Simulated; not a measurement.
# NClSr2, PBE: a self-consistent calculation at fixed positions

Program: an electronic-structure code (development build), plane waves with its own PAW datasets. The cell is disordered. It was generated, and needn't be a real material.

## Input

Lengths are in Å, energies in eV and positions fractional. Keys for the starting density, mixing and convergence are left out.

```yaml
crystal:
  lattice:
    - [5.744369, -0.157588, -0.381761]
    - [-0.042453, 3.751651, 1.011631]
    - [-0.12277, 0.229104, 4.921427]
  atoms:
    - { symbol: "N", position: [0.495542, 0.529718, 0.472054] }
    - { symbol: Cl, position: [0.031377, 0.370338, 0.463355] }
    - { symbol: Sr, position: [0.3115, 0.316302, 0.010909] }
    - { symbol: Sr, position: [0.801689, 0.855034, 0.934829] }
kpoints:
  mp_grid: { grid: [3, 5, 4], shift: [0.5, 0.0, 0.0] }
magnetization:
  spin_polarized: false
scf:
  occupations: { method: fermi_dirac }
  lower_state_search: "off"
hamiltonian:
  pseudopotentials: { kind: paw }
  xc: pbe
basis:
  ecutwfc: 420
```

## Result

- Free energy: -8552.2072 eV per cell, -2138.0518 eV per atom (its zero depends on the PAW datasets)
- Energy extrapolated to zero smearing: -8552.1447 eV per cell
- Valence electrons: 32
- k-points at the start of the run: 31
- Spin: not polarised

Electrons near each atom are the smooth valence density's integral over a sphere (radii in Å: N 1.02, Cl 1.28, Sr 1.40). The spheres may overlap, only waves up to 11 Å⁻¹ are summed, and the values aren't ionic charges.

| Atom | Electrons |
|---|---|
| N 1 | 4.37 |
| Cl 2 | 6.24 |
| Sr 3 | 8.08 |
| Sr 4 | 8.04 |

Long-wave Fourier components of the smooth valence density, as its integral over the cell times exp(-iG·r), in electrons:

| h k l | d, Å | Re | Im |
|---|---|---|---|
| 1 0 0 | 5.732 | 0.43 | -1.09 |
| 0 0 1 | 4.678 | 3.32 | 0.23 |
| 1 0 -1 | 3.775 | 1.95 | 0.06 |
| 0 1 0 | 3.699 | -5.88 | -3.30 |
| 1 0 1 | 3.491 | -3.30 | 1.14 |
| 0 1 1 | 3.453 | 4.72 | 4.03 |
| 1 -1 0 | 3.148 | 11.0 | 5.72 |
| 1 -1 -1 | 3.075 | 7.24 | -3.49 |
| 1 1 0 | 3.070 | -5.47 | 4.62 |
| 2 0 0 | 2.866 | -0.29 | 4.67 |
| 1 1 1 | 2.853 | -7.51 | 8.14 |
| 0 1 -1 | 2.551 | 6.70 | -1.25 |
| 2 0 -1 | 2.535 | -9.59 | 7.50 |
| 2 0 1 | 2.362 | -10.1 | 3.01 |

This state isn't known to be the ground state.
